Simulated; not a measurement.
# IrLa2In8, r2SCAN: a self-consistent calculation at fixed positions

Program: an electronic-structure code (development build), plane waves with its own PAW datasets. The cell matches entry 4000240 of the Crystallography Open Database, at 1.006 times its volume per atom.

## Input

Lengths are in Å, energies in eV and positions fractional. Keys for the starting density, mixing and convergence are left out.

```yaml
crystal:
  lattice:
    - [4.714792, 0.0, 0.0]
    - [0.0, 4.714792, 0.0]
    - [0.0, 0.0, 12.335001]
  atoms:
    - { symbol: Ir, position: [0.0, 0.0, 0.5] }
    - { symbol: La, position: [0.0, 0.0, 0.80526] }
    - { symbol: La, position: [0.0, 0.0, 0.19474] }
    - { symbol: In, position: [0.5, 0.0, 0.0] }
    - { symbol: In, position: [0.0, 0.5, 0.0] }
    - { symbol: In, position: [0.0, 0.5, 0.61836] }
    - { symbol: In, position: [0.5, 0.0, 0.61836] }
    - { symbol: In, position: [0.0, 0.5, 0.38164] }
    - { symbol: In, position: [0.5, 0.0, 0.38164] }
    - { symbol: In, position: [0.5, 0.5, 0.80366] }
    - { symbol: In, position: [0.5, 0.5, 0.19634] }
kpoints:
  mp_grid: { grid: [4, 4, 2], shift: [0.5, 0.5, 0.0] }
magnetization:
  spin_polarized: false
scf:
  occupations: { method: fermi_dirac }
  lower_state_search: "off"
hamiltonian:
  pseudopotentials: { kind: paw }
  xc: r2scan
basis:
  ecutwfc: 500
```

## Result

- Free energy: -69378.7447 eV per cell, -6307.1586 eV per atom (its zero depends on the PAW datasets)
- Energy extrapolated to zero smearing: -69378.6587 eV per cell
- Valence electrons: 143
- k-points at the start of the run: 6
- Spin: not polarised

Electrons near each atom are the smooth valence density's integral over a sphere (radii in Å: Ir 1.40, La 1.40, In 1.40). The spheres may overlap, only waves up to 11 Å⁻¹ are summed, and the values aren't ionic charges.

| Atom | Electrons |
|---|---|
| Ir 1 | 16.02 |
| La 2 | 8.26 |
| La 3 | 8.26 |
| In 4 | 11.44 |
| In 5 | 11.44 |
| In 6 | 11.53 |
| In 7 | 11.53 |
| In 8 | 11.53 |
| In 9 | 11.53 |
| In 10 | 11.47 |
| In 11 | 11.47 |

Long-wave Fourier components of the smooth valence density, as its integral over the cell times exp(-iG·r), in electrons:

| h k l | d, Å | Re | Im |
|---|---|---|---|
| 0 0 1 | 12.335 | -13.0 | 0.00 |
| 0 0 2 | 6.168 | 10.6 | 0.00 |
| 0 1 0 | 4.715 | 7.39 | 0.00 |
| 1 0 0 | 4.715 | 7.39 | 0.00 |
| 0 1 1 | 4.404 | -15.3 | 0.00 |
| 0 1 -1 | 4.404 | -15.3 | 0.00 |
| 1 0 1 | 4.404 | -15.3 | 0.00 |
| 1 0 -1 | 4.404 | -15.3 | 0.00 |
| 0 0 3 | 4.112 | 2.72 | 0.00 |
| 0 1 2 | 3.746 | 17.7 | 0.00 |
| 0 1 -2 | 3.746 | 17.7 | 0.00 |
| 1 0 2 | 3.746 | 17.7 | 0.00 |
| 1 0 -2 | 3.746 | 17.7 | 0.00 |
| 1 1 0 | 3.334 | -12.8 | 0.00 |

This state isn't known to be the ground state.
